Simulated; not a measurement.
# Cr5Ir2, r2SCAN: a self-consistent calculation at fixed positions

Program: an electronic-structure code (development build), plane waves with its own PAW datasets. The cell is a crystal's, with a point defect. It was generated, and needn't be a real material.

## Input

Lengths are in Å, energies in eV and positions fractional. Keys for the starting density, mixing and convergence are left out.

```yaml
crystal:
  lattice:
    - [4.778217, -0.101631, 0.113744]
    - [-0.101631, 4.502588, 0.18309]
    - [0.113744, 0.18309, 4.772541]
  atoms:
    - { symbol: Cr, position: [0.272169, 0.988197, 0.48898] }
    - { symbol: Cr, position: [0.516105, 0.733436, 0.011019] }
    - { symbol: Cr, position: [0.723212, 0.98021, 0.537193] }
    - { symbol: Cr, position: [0.479927, 0.255779, 0.959297] }
    - { symbol: Cr, position: [0.955219, 0.493636, 0.79718] }
    - { symbol: Ir, position: [0.025291, 0.989666, 0.988575] }
    - { symbol: Ir, position: [0.513812, 0.502704, 0.488901] }
kpoints:
  mp_grid: { grid: [4, 4, 4], shift: [0.5, 0.5, 0.0] }
magnetization:
  spin_polarized: false
scf:
  occupations: { method: fermi_dirac }
  lower_state_search: "off"
hamiltonian:
  pseudopotentials: { kind: paw }
  xc: r2scan
basis:
  ecutwfc: 500
```

## Result

- Free energy: -40806.3490 eV per cell, -5829.4784 eV per atom (its zero depends on the PAW datasets)
- Energy extrapolated to zero smearing: -40806.2015 eV per cell
- Valence electrons: 104
- k-points at the start of the run: 32
- Spin: not polarised

Electrons near each atom are the smooth valence density's integral over a sphere (radii in Å: Cr 1.40, Ir 1.40). The spheres may overlap, only waves up to 11 Å⁻¹ are summed, and the values aren't ionic charges.

| Atom | Electrons |
|---|---|
| Cr 1 | 13.75 |
| Cr 2 | 13.94 |
| Cr 3 | 13.89 |
| Cr 4 | 14.01 |
| Cr 5 | 13.54 |
| Ir 6 | 16.19 |
| Ir 7 | 16.29 |

Long-wave Fourier components of the smooth valence density, as its integral over the cell times exp(-iG·r), in electrons:

| h k l | d, Å | Re | Im |
|---|---|---|---|
| 1 0 0 | 4.770 | -15.8 | 1.96 |
| 0 0 1 | 4.757 | 3.38 | 15.3 |
| 0 1 0 | 4.489 | 9.70 | 2.86 |
| 1 0 1 | 3.456 | 3.06 | 6.88 |
| 0 1 1 | 3.404 | 1.30 | -7.72 |
| 1 -1 0 | 3.348 | 12.9 | -5.48 |
| 1 0 -1 | 3.287 | 12.8 | -10.2 |
| 1 1 0 | 3.195 | 7.34 | -5.63 |
| 0 1 -1 | 3.141 | -5.58 | 4.81 |
| 1 1 1 | 2.772 | -2.76 | -9.15 |
| 1 -1 -1 | 2.770 | 0.51 | 6.01 |
| 1 -1 1 | 2.706 | 5.08 | -9.43 |
| 1 1 -1 | 2.547 | 2.59 | 7.60 |
| 2 0 0 | 2.385 | 21.6 | 0.42 |

This state isn't known to be the ground state.
